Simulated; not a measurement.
# B3La3Pt6, a composed functional: a self-consistent calculation at fixed positions

Program: an electronic-structure code (development build), plane waves with its own PAW datasets. The cell is a slab in vacuum. It was generated, and needn't be a real material.

## Input

Lengths are in Å, energies in eV and positions fractional. Keys for the starting density, mixing and convergence are left out.

```yaml
crystal:
  lattice:
    - [7.791697, 0.0, 0.0]
    - [-0.01943, -5.463041, 0.0]
    - [0.0, 0.0, 17.315323]
  atoms:
    - { symbol: B, position: [0.505092, 0.861308, 0.083322] }
    - { symbol: B, position: [0.820987, 0.368254, 0.067312] }
    - { symbol: B, position: [0.161689, 0.114444, 0.210814] }
    - { symbol: La, position: [0.004946, 0.838871, 0.070633] }
    - { symbol: La, position: [0.332647, 0.371739, 0.074673] }
    - { symbol: La, position: [0.675458, 0.125788, 0.21236] }
    - { symbol: Pt, position: [0.001931, 0.841157, 0.247426] }
    - { symbol: Pt, position: [0.343541, 0.843162, 0.162704] }
    - { symbol: Pt, position: [0.648277, 0.600039, 0.130293] }
    - { symbol: Pt, position: [0.008042, 0.407836, 0.17106] }
    - { symbol: Pt, position: [0.340133, 0.377836, 0.254596] }
    - { symbol: Pt, position: [0.665666, 0.125706, 0.022851] }
kpoints:
  mp_grid: { grid: [3, 4, 1], shift: [0.5, 0.5, 0.0] }
magnetization:
  spin_polarized: false
scf:
  occupations: { method: cold, width: 0.0175 }
  lower_state_search: "off"
hamiltonian:
  pseudopotentials: { kind: paw }
  xc: { exchange: { rpw86: 0.87, rpbe: 0.13 }, correlation: lyp }
basis:
  ecutwfc: 420
```

## Result

- Free energy: -94837.1494 eV per cell, -7903.0958 eV per atom (its zero depends on the PAW datasets)
- Energy extrapolated to zero smearing: -94837.1496 eV per cell
- Valence electrons: 150
- k-points at the start of the run: 6
- Spin: not polarised

Electrons near each atom are the smooth valence density's integral over a sphere (radii in Å: B 1.15, La 1.40, Pt 1.40). The spheres may overlap, only waves up to 11 Å⁻¹ are summed, and the values aren't ionic charges.

| Atom | Electrons |
|---|---|
| B 1 | 3.42 |
| B 2 | 2.99 |
| B 3 | 3.09 |
| La 4 | 8.23 |
| La 5 | 8.28 |
| La 6 | 8.22 |
| Pt 7 | 16.98 |
| Pt 8 | 17.32 |
| Pt 9 | 17.27 |
| Pt 10 | 17.11 |
| Pt 11 | 16.87 |
| Pt 12 | 17.12 |

Long-wave Fourier components of the smooth valence density, as the integral over the cell of the density times exp(-iG·r), in electrons:

| h k l | d, Å | Re | Im |
|---|---|---|---|
| 0 0 1 | 17.315 | 74.4 | -107 |
| 0 0 2 | 8.658 | -31.7 | -75.3 |
| 1 0 0 | 7.792 | -2.92 | -0.99 |
| 1 0 1 | 7.105 | -21.1 | 8.17 |
| 1 0 -1 | 7.105 | 2.81 | 16.9 |
| 1 0 2 | 5.792 | -11.5 | 29.3 |
| 1 0 -2 | 5.792 | -17.6 | 20.2 |
| 0 0 3 | 5.772 | -31.5 | 2.11 |
| 0 1 0 | 5.463 | -2.84 | -1.31 |
| 0 1 1 | 5.210 | 5.86 | 5.61 |
| 0 1 -1 | 5.210 | -3.01 | -10.0 |
| 1 0 3 | 4.638 | 11.3 | 24.3 |
| 1 0 -3 | 4.638 | -21.6 | -2.52 |
| 0 1 2 | 4.620 | 17.9 | 1.27 |

This state isn't known to be the ground state.
